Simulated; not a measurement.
# Ti2P2, r2SCAN: a self-consistent calculation at fixed positions

Program: an electronic-structure code (development build), plane waves with its own PAW datasets. The cell is a known structure type with other elements put in, at an estimated volume. It was generated, and needn't be a real material.

## Input

Lengths are in Å, energies in eV and positions fractional. Keys for the starting density, mixing and convergence are left out.

```yaml
crystal:
  lattice:
    - [5.06353205, 2.53176603, 2.53176603]
    - [2.53176603, 5.06353205, 2.53176603]
    - [2.53176603, 2.53176603, 5.06353205]
  atoms:
    - { symbol: Ti, position: [0.0, 0.0, 0.0], spin: 1.0 }
    - { symbol: Ti, position: [0.5, 0.5, 0.5], spin: 1.0 }
    - { symbol: P, position: [0.25, 0.25, 0.25] }
    - { symbol: P, position: [0.75, 0.75, 0.75] }
kpoints:
  mp_grid: { grid: [6, 6, 6], shift: [0.0, 0.0, 0.0] }
magnetization:
  spin_polarized: true
scf:
  occupations: { method: fermi_dirac, width: 0.0465 }
hamiltonian:
  pseudopotentials: { kind: paw }
  xc: r2scan
basis:
  ecutwfc: 500
```

## Result

- Free energy: -6531.9361 eV per cell, -1632.9840 eV per atom (its zero depends on the PAW datasets)
- Energy extrapolated to zero smearing: -6531.9261 eV per cell
- Valence electrons: 34
- k-points at the start of the run: 32
- Spin: collinear, with every site's spin moment under 0.01 μB

Electrons near each atom are the smooth valence density's integral over a sphere (radii in Å: Ti 1.40, P 1.39). The spheres may overlap, only waves up to 11 Å⁻¹ are summed, and the values aren't ionic charges.

| Atom | Electrons |
|---|---|
| Ti 1 | 10.94 |
| Ti 2 | 10.94 |
| P 3 | 4.84 |
| P 4 | 4.84 |

Long-wave Fourier components of the smooth valence density, as the integral over the cell of the density times exp(-iG·r), in electrons:

| h k l | d, Å | Re | Im |
|---|---|---|---|
| 2 2 2 | 2.923 | 10.8 | 0.00 |
| 0 1 1 | 2.923 | 10.7 | 0.00 |
| 1 0 1 | 2.923 | 10.7 | 0.00 |
| 1 1 0 | 2.923 | 10.7 | 0.00 |
| 1 1 2 | 2.532 | 14.7 | 0.00 |
| 1 2 1 | 2.532 | 14.7 | 0.00 |
| 2 1 1 | 2.532 | 14.7 | 0.00 |
| 3 2 3 | 1.790 | 8.30 | 0.00 |
| 2 3 3 | 1.790 | 8.30 | 0.00 |
| 3 3 2 | 1.790 | 8.30 | 0.00 |
| 0 1 -1 | 1.790 | 8.29 | 0.00 |
| 1 0 -1 | 1.790 | 8.29 | 0.00 |
| 1 -1 0 | 1.790 | 8.29 | 0.00 |
| 3 3 4 | 1.527 | 6.70 | 0.00 |

This state isn't known to be the ground state.
